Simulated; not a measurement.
# SrGaHSn, PBE: a self-consistent calculation at fixed positions

Program: an electronic-structure code (development build), plane waves with its own PAW datasets. The cell is a known structure type with other elements put in, then strained and with its atoms displaced. It was generated, and needn't be a real material.

## Input

Lengths are in Å, energies in eV and positions fractional. Keys for the starting density, mixing and convergence are left out.

```yaml
crystal:
  lattice:
    - [2.137987, 4.027477, 0.051011]
    - [-2.116622, 4.015142, 0.040644]
    - [0.012383, 0.063207, 5.493529]
  atoms:
    - { symbol: Sr, position: [0.956019, 0.007364, 0.017444] }
    - { symbol: Ga, position: [0.694409, 0.634743, 0.55535] }
    - { symbol: H, position: [0.593648, 0.712638, 0.852318] }
    - { symbol: Sn, position: [0.330444, 0.29996, 0.460233] }
kpoints:
  mp_grid: { grid: [5, 5, 4], shift: [0.5, 0.0, 0.5] }
magnetization:
  spin_polarized: false
scf:
  occupations: { method: methfessel_paxton, width: 0.0343 }
  lower_state_search: "off"
hamiltonian:
  pseudopotentials: { kind: paw }
  xc: pbe
basis:
  ecutwfc: 420
```

## Result

- Free energy: -13368.5590 eV per cell, -3342.1398 eV per atom (its zero depends on the PAW datasets)
- Energy extrapolated to zero smearing: -13368.5590 eV per cell
- Valence electrons: 38
- k-points at the start of the run: 50
- Spin: not polarised

Electrons near each atom are the smooth valence density's integral over a sphere (radii in Å: Sr 1.40, Ga 1.40, H 0.66, Sn 1.40). The spheres may overlap, only waves up to 11 Å⁻¹ are summed, and the values aren't ionic charges.

| Atom | Electrons |
|---|---|
| Sr 1 | 7.97 |
| Ga 2 | 12.26 |
| H 3 | 0.67 |
| Sn 4 | 12.45 |

Long-wave Fourier components of the smooth valence density, as its integral over the cell times exp(-iG·r), in electrons:

| h k l | d, Å | Re | Im |
|---|---|---|---|
| 0 0 1 | 5.492 | -14.1 | 0.89 |
| 1 1 0 | 4.021 | -6.28 | -1.11 |
| 1 0 0 | 3.769 | -3.37 | 3.00 |
| 0 1 0 | 3.752 | -4.20 | -1.16 |
| 1 1 1 | 3.280 | 20.0 | 1.57 |
| 1 1 -1 | 3.209 | 9.46 | 3.14 |
| 1 0 1 | 3.129 | 6.16 | -0.53 |
| 0 1 1 | 3.108 | 7.95 | -0.65 |
| 0 1 -1 | 3.089 | 17.8 | 3.51 |
| 1 0 -1 | 3.087 | 16.0 | 1.48 |
| 0 0 2 | 2.746 | 17.0 | -2.20 |
| 1 1 2 | 2.292 | -9.23 | -0.92 |
| 2 1 0 | 2.273 | 16.6 | 2.17 |
| 1 2 0 | 2.262 | 16.4 | 4.76 |

This state isn't known to be the ground state.
